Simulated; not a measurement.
# C8H8, PBE: a self-consistent calculation at fixed positions

Program: an electronic-structure code (development build), plane waves with its own PAW datasets. The cell is disordered. It was generated, and needn't be a real material.

## Input

Lengths are in Å, energies in eV and positions fractional. Keys for the starting density, mixing and convergence are left out.

```yaml
crystal:
  lattice:
    - [7.673543, -0.428329, 0.326141]
    - [1.367151, 5.09126, -0.655665]
    - [-0.927363, -0.805008, 6.361904]
  atoms:
    - { symbol: C, position: [0.292294, 0.808925, 0.18091] }
    - { symbol: C, position: [0.59268, 0.556856, 0.505926] }
    - { symbol: C, position: [0.052679, 0.890987, 0.823946] }
    - { symbol: C, position: [0.547782, 0.915245, 0.931602] }
    - { symbol: C, position: [0.733607, 0.041523, 0.579594] }
    - { symbol: C, position: [0.291479, 0.105528, 0.627119] }
    - { symbol: C, position: [0.789869, 0.28509, 0.089476] }
    - { symbol: C, position: [0.921161, 0.779722, 0.187976] }
    - { symbol: H, position: [0.515248, 0.370497, 0.815539] }
    - { symbol: H, position: [0.906195, 0.585523, 0.488428] }
    - { symbol: H, position: [0.112514, 0.273541, 0.137298] }
    - { symbol: H, position: [0.151743, 0.466708, 0.92205] }
    - { symbol: H, position: [0.435433, 0.350918, 0.174069] }
    - { symbol: H, position: [0.018172, 0.196746, 0.390067] }
    - { symbol: H, position: [0.824989, 0.617003, 0.800955] }
    - { symbol: H, position: [0.299902, 0.568078, 0.634915] }
kpoints:
  mp_grid: { grid: [3, 4, 3], shift: [0.0, 0.5, 0.5] }
magnetization:
  spin_polarized: false
scf:
  occupations: { method: fermi_dirac }
  lower_state_search: "off"
hamiltonian:
  pseudopotentials: { kind: paw }
  xc: pbe
basis:
  ecutwfc: 420
```

## Result

- Free energy: -2068.4157 eV per cell, -129.2760 eV per atom (its zero depends on the PAW datasets)
- Energy extrapolated to zero smearing: -2068.2467 eV per cell
- Valence electrons: 40
- k-points at the start of the run: 18
- Spin: not polarised

Electrons near each atom are the smooth valence density's integral over a sphere (radii in Å: C 1.06, H 0.66). The spheres may overlap, only waves up to 11 Å⁻¹ are summed, and the values aren't ionic charges.

| Atom | Electrons |
|---|---|
| C 1 | 2.80 |
| C 2 | 2.81 |
| C 3 | 2.81 |
| C 4 | 2.80 |
| C 5 | 2.80 |
| C 6 | 2.81 |
| C 7 | 2.80 |
| C 8 | 2.81 |
| H 9 | 0.39 |
| H 10 | 0.40 |
| H 11 | 0.40 |
| H 12 | 0.39 |
| H 13 | 0.40 |
| H 14 | 0.40 |
| H 15 | 0.39 |
| H 16 | 0.40 |

Long-wave Fourier components of the smooth valence density, as the integral over the cell of the density times exp(-iG·r), in electrons:

| h k l | d, Å | Re | Im |
|---|---|---|---|
| 1 0 0 | 7.533 | 0.03 | 2.42 |
| 0 0 1 | 6.220 | 1.69 | 1.23 |
| 0 1 0 | 5.021 | 5.08 | 3.21 |
| 1 0 -1 | 4.898 | 1.75 | 1.56 |
| 1 0 1 | 4.701 | 3.30 | -3.01 |
| 1 1 0 | 4.575 | 2.71 | -0.40 |
| 0 1 -1 | 4.538 | 0.40 | -1.50 |
| 1 1 -1 | 4.269 | 1.86 | 3.47 |
| 1 -1 0 | 3.869 | -0.11 | -2.76 |
| 2 0 0 | 3.767 | -1.69 | 0.54 |
| 1 -1 1 | 3.593 | -4.82 | 2.52 |
| 0 1 1 | 3.482 | 2.43 | 4.35 |
| 2 1 0 | 3.313 | -1.70 | 3.85 |
| 1 1 1 | 3.290 | -0.75 | -1.31 |

This state isn't known to be the ground state.
